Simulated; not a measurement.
# Li2Se2O6, PBE: a self-consistent calculation at fixed positions

Program: an electronic-structure code (development build), plane waves with its own PAW datasets. The cell is a known structure type with other elements put in, at an estimated volume. It was generated, and needn't be a real material.

## Input

Lengths are in Å, energies in eV and positions fractional. Keys for the starting density, mixing and convergence are left out.

```yaml
crystal:
  lattice:
    - [6.005918, 0.0, 0.0]
    - [0.0, 5.004688, 0.0]
    - [-1.2191, 0.0, 3.885628]
  atoms:
    - { symbol: Li, position: [0.7016, 0.25, 0.3473] }
    - { symbol: Li, position: [0.2984, 0.75, 0.6527] }
    - { symbol: Se, position: [0.1566, 0.25, 0.0639] }
    - { symbol: Se, position: [0.8434, 0.75, 0.9361] }
    - { symbol: O, position: [0.1081, 0.25, 0.6735] }
    - { symbol: O, position: [0.8919, 0.75, 0.3265] }
    - { symbol: O, position: [0.3287, 0.4855, 0.1743] }
    - { symbol: O, position: [0.6713, 0.9855, 0.8257] }
    - { symbol: O, position: [0.6713, 0.5145, 0.8257] }
    - { symbol: O, position: [0.3287, 0.0145, 0.1743] }
kpoints:
  mp_grid: { grid: [3, 4, 5], shift: [0.5, 0.0, 0.5] }
magnetization:
  spin_polarized: false
scf:
  occupations: { method: fermi_dirac, width: 0.0187 }
  lower_state_search: "off"
hamiltonian:
  pseudopotentials: { kind: paw }
  xc: pbe
basis:
  ecutwfc: 420
```

## Result

- Free energy: -14741.9141 eV per cell, -1474.1914 eV per atom (its zero depends on the PAW datasets)
- Energy extrapolated to zero smearing: -14741.9096 eV per cell
- Valence electrons: 74
- k-points at the start of the run: 24
- Spin: not polarised

Electrons near each atom are the smooth valence density's integral over a sphere (radii in Å: Li 1.40, Se 1.40, O 0.95). The spheres may overlap, only waves up to 11 Å⁻¹ are summed, and the values aren't ionic charges.

| Atom | Electrons |
|---|---|
| Li 1 | 2.47 |
| Li 2 | 2.47 |
| Se 3 | 18.94 |
| Se 4 | 18.94 |
| O 5 | 5.97 |
| O 6 | 5.97 |
| O 7 | 5.92 |
| O 8 | 5.92 |
| O 9 | 5.92 |
| O 10 | 5.92 |

Long-wave Fourier components of the smooth valence density, as its integral over the cell times exp(-iG·r), in electrons:

| h k l | d, Å | Re | Im |
|---|---|---|---|
| 1 0 0 | 5.731 | 11.9 | 0.00 |
| 0 0 1 | 3.886 | 24.5 | 0.00 |
| 1 0 -1 | 3.785 | 19.8 | 0.00 |
| 1 1 0 | 3.769 | -23.9 | 0.00 |
| 1 -1 0 | 3.769 | 23.9 | 0.00 |
| 0 1 1 | 3.069 | -4.75 | 0.00 |
| 0 1 -1 | 3.069 | 4.75 | 0.00 |
| 1 1 -1 | 3.019 | -19.5 | 0.00 |
| 1 -1 -1 | 3.019 | 19.5 | 0.00 |
| 2 0 0 | 2.865 | -18.5 | 0.00 |
| 1 0 1 | 2.845 | -8.47 | 0.00 |
| 2 0 -1 | 2.729 | -21.5 | 0.00 |
| 0 2 0 | 2.502 | -14.6 | 0.00 |
| 2 1 0 | 2.487 | -25.5 | 0.00 |

This state isn't known to be the ground state.
